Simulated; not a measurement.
# CaS, a composed functional: a self-consistent calculation at fixed positions

Program: an electronic-structure code (development build), plane waves with its own PAW datasets. The cell is a known structure type with other elements put in, at an estimated volume. It was generated, and needn't be a real material.

## Input

Lengths are in Å, energies in eV and positions fractional. Keys for the starting density, mixing and convergence are left out.

```yaml
crystal:
  lattice:
    - [0.0, 2.785618, 2.785618]
    - [2.785618, 0.0, 2.785618]
    - [2.785618, 2.785618, 0.0]
  atoms:
    - { symbol: Ca, position: [0.0, 0.0, 0.0] }
    - { symbol: S, position: [0.5, 0.5, 0.5] }
kpoints:
  mp_grid: { grid: [6, 6, 6], shift: [0.0, 0.0, 0.0] }
magnetization:
  spin_polarized: false
scf:
  occupations: { method: fermi_dirac }
  lower_state_search: "off"
hamiltonian:
  pseudopotentials: { kind: paw }
  xc: { exchange: { slater: 0.85, rpbe: 0.15 }, correlation: pbe }
basis:
  ecutwfc: 420
```

## Result

- Free energy: -2626.9537 eV per cell, -1313.4768 eV per atom (its zero depends on the PAW datasets)
- Energy extrapolated to zero smearing: -2626.9537 eV per cell
- Valence electrons: 16
- k-points at the start of the run: 16
- Spin: not polarised

Electrons near each atom are the smooth valence density's integral over a sphere (radii in Å: Ca 1.40, S 1.32). The spheres may overlap, only waves up to 11 Å⁻¹ are summed, and the values aren't ionic charges.

| Atom | Electrons |
|---|---|
| Ca 1 | 8.55 |
| S 2 | 5.35 |

Long-wave Fourier components of the smooth valence density, as its integral over the cell times exp(-iG·r), in electrons:

| h k l | d, Å | Re | Im |
|---|---|---|---|
| 0 0 1 | 3.217 | 2.96 | 0.00 |
| 0 1 0 | 3.217 | 2.96 | 0.00 |
| 1 0 0 | 3.217 | 2.96 | 0.00 |
| 1 1 1 | 3.217 | 2.96 | 0.00 |
| 0 1 1 | 2.786 | 7.55 | 0.00 |
| 1 0 1 | 2.786 | 7.55 | 0.00 |
| 1 1 0 | 2.786 | 7.55 | 0.00 |
| 1 2 1 | 1.970 | 4.18 | 0.00 |
| 2 1 1 | 1.970 | 4.18 | 0.00 |
| 0 1 -1 | 1.970 | 4.18 | 0.00 |
| 1 0 -1 | 1.970 | 4.18 | 0.00 |
| 1 1 2 | 1.970 | 4.18 | 0.00 |
| 1 -1 0 | 1.970 | 4.18 | 0.00 |
| 1 2 2 | 1.680 | 2.43 | 0.00 |

This state isn't known to be the ground state.
